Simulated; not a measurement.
# PrO2, r2SCAN: a self-consistent calculation at fixed positions

Program: an electronic-structure code (development build), plane waves with its own PAW datasets. The cell is a known structure type with other elements put in, at an estimated volume. It was generated, and needn't be a real material.

## Input

Lengths are in Å, energies in eV and positions fractional. Keys for the starting density, mixing and convergence are left out.

```yaml
crystal:
  lattice:
    - [0.0, 2.69272561, 2.69272561]
    - [2.69272561, 0.0, 2.69272561]
    - [2.69272561, 2.69272561, 0.0]
  atoms:
    - { symbol: Pr, position: [0.0, 0.0, 0.0], spin: 1.0 }
    - { symbol: O, position: [0.25, 0.25, 0.25] }
    - { symbol: O, position: [0.75, 0.75, 0.75] }
kpoints:
  mp_grid: { grid: [6, 6, 6], shift: [0.0, 0.0, 0.0] }
magnetization:
  spin_polarized: true
scf:
  occupations: { method: fermi_dirac, width: 0.0559 }
hamiltonian:
  pseudopotentials: { kind: paw }
  xc: r2scan
basis:
  ecutwfc: 500
```

## Result

- Free energy: -8090.7667 eV per cell, -2696.9222 eV per atom (its zero depends on the PAW datasets)
- Energy extrapolated to zero smearing: -8090.7600 eV per cell
- Valence electrons: 25
- k-points at the start of the run: 112 (the crystal's symmetry wasn't imposed)
- Spin: collinear
- Total spin moment of the cell: about 1.0 μB

Electrons near each atom are the smooth valence density's integral over a sphere (radii in Å: Pr 1.40, O 0.95). The spheres may overlap, only waves up to 11 Å⁻¹ are summed, and the values aren't ionic charges. The spin moments are the program's own, from other spheres that don't overlap.

| Atom | Electrons | Spin moment, μB |
|---|---|---|
| Pr 1 | 10.50 | 1.16 |
| O 2 | 5.72 | -0.12 |
| O 3 | 5.72 | -0.12 |

Long-wave Fourier components of the smooth valence density, as its integral over the cell times exp(-iG·r), in electrons:

| h k l | d, Å | Re | Im |
|---|---|---|---|
| 0 0 1 | 3.109 | 5.83 | 0.00 |
| 0 1 0 | 3.109 | 5.83 | 0.00 |
| 1 0 0 | 3.109 | 5.83 | 0.00 |
| 1 1 1 | 3.109 | 5.83 | 0.00 |
| 0 1 1 | 2.693 | -3.78 | 0.00 |
| 1 0 1 | 2.693 | -3.79 | 0.00 |
| 1 1 0 | 2.693 | -3.78 | 0.00 |
| 0 1 -1 | 1.904 | 7.60 | 0.00 |
| 1 0 -1 | 1.904 | 7.62 | 0.00 |
| 1 1 2 | 1.904 | 7.60 | 0.00 |
| 1 2 1 | 1.904 | 7.57 | 0.00 |
| 1 -1 0 | 1.904 | 7.60 | 0.00 |
| 2 1 1 | 1.904 | 7.60 | 0.00 |
| 0 1 2 | 1.624 | 0.88 | 0.00 |

This state isn't known to be the ground state. An open f shell has many self-consistent states, and a run often ends in a higher one.
